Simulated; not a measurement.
# Bi4Pt2F8, r2SCAN: a self-consistent calculation at fixed positions

Program: an electronic-structure code (development build), plane waves with its own PAW datasets. The cell is a known structure type with other elements put in, then strained and with its atoms displaced. It was generated, and needn't be a real material.

## Input

Lengths are in Å, energies in eV and positions fractional. Keys for the starting density, mixing and convergence are left out.

```yaml
crystal:
  lattice:
    - [-0.001874, 0.014577, 6.280181]
    - [4.481769, -4.299154, 3.128087]
    - [4.490864, 4.306375, -3.130821]
  atoms:
    - { symbol: Bi, position: [0.310894, 0.858706, 0.476365] }
    - { symbol: Bi, position: [0.154029, 0.521394, 0.838338] }
    - { symbol: Bi, position: [0.683532, 0.107562, 0.519493] }
    - { symbol: Bi, position: [0.812079, 0.522891, 0.163911] }
    - { symbol: Pt, position: [0.134975, 0.9944, 0.964903] }
    - { symbol: Pt, position: [0.681461, 0.032362, 0.031141] }
    - { symbol: F, position: [0.271879, 0.065785, 0.330867] }
    - { symbol: F, position: [0.378333, 0.685979, 0.148844] }
    - { symbol: F, position: [0.043195, 0.896937, 0.718284] }
    - { symbol: F, position: [0.940157, 0.314039, 0.900415] }
    - { symbol: F, position: [0.754371, 0.682066, 0.893563] }
    - { symbol: F, position: [0.827755, 0.88904, 0.32025] }
    - { symbol: F, position: [0.571284, 0.322616, 0.123841] }
    - { symbol: F, position: [0.437233, 0.12088, 0.680455] }
kpoints:
  mp_grid: { grid: [4, 3, 3], shift: [0.5, 0.0, 0.0] }
magnetization:
  spin_polarized: false
scf:
  occupations: { method: cold, width: 0.0209 }
  lower_state_search: "off"
hamiltonian:
  pseudopotentials: { kind: paw }
  xc: r2scan
basis:
  ecutwfc: 500
```

## Result

- Free energy: -81177.5852 eV per cell, -5798.3989 eV per atom (its zero depends on the PAW datasets)
- Energy extrapolated to zero smearing: -81177.5851 eV per cell
- Valence electrons: 152
- k-points at the start of the run: 18
- Spin: not polarised

Electrons near each atom are the smooth valence density's integral over a sphere (radii in Å: Bi 1.40, Pt 1.40, F 0.96). The spheres may overlap, only waves up to 11 Å⁻¹ are summed, and the values aren't ionic charges.

| Atom | Electrons |
|---|---|
| Bi 1 | 13.24 |
| Bi 2 | 12.59 |
| Bi 3 | 12.90 |
| Bi 4 | 12.63 |
| Pt 5 | 17.78 |
| Pt 6 | 17.10 |
| F 7 | 6.96 |
| F 8 | 6.74 |
| F 9 | 7.10 |
| F 10 | 6.76 |
| F 11 | 6.73 |
| F 12 | 6.83 |
| F 13 | 6.80 |
| F 14 | 6.76 |

Long-wave Fourier components of the smooth valence density, as its integral over the cell times exp(-iG·r), in electrons:

| h k l | d, Å | Re | Im |
|---|---|---|---|
| 0 0 1 | 6.221 | 28.2 | -1.20 |
| 0 1 0 | 6.211 | 34.4 | 3.84 |
| 1 0 -1 | 5.146 | 0.74 | -3.99 |
| 1 1 0 | 5.144 | 4.40 | 3.11 |
| 1 0 0 | 5.088 | 3.59 | 5.65 |
| 1 1 -1 | 5.064 | 10.6 | 0.31 |
| 0 1 1 | 4.486 | -10.0 | -1.57 |
| 0 1 -1 | 4.310 | -17.1 | -3.51 |
| 1 1 1 | 3.366 | -8.66 | -8.51 |
| 1 -1 -1 | 3.364 | 13.0 | 5.64 |
| 1 0 -2 | 3.361 | -23.4 | -17.3 |
| 1 2 0 | 3.356 | 23.7 | 14.7 |
| 1 0 1 | 3.312 | 23.9 | 22.6 |
| 1 -1 0 | 3.309 | -16.2 | -11.7 |

This state isn't known to be the ground state.
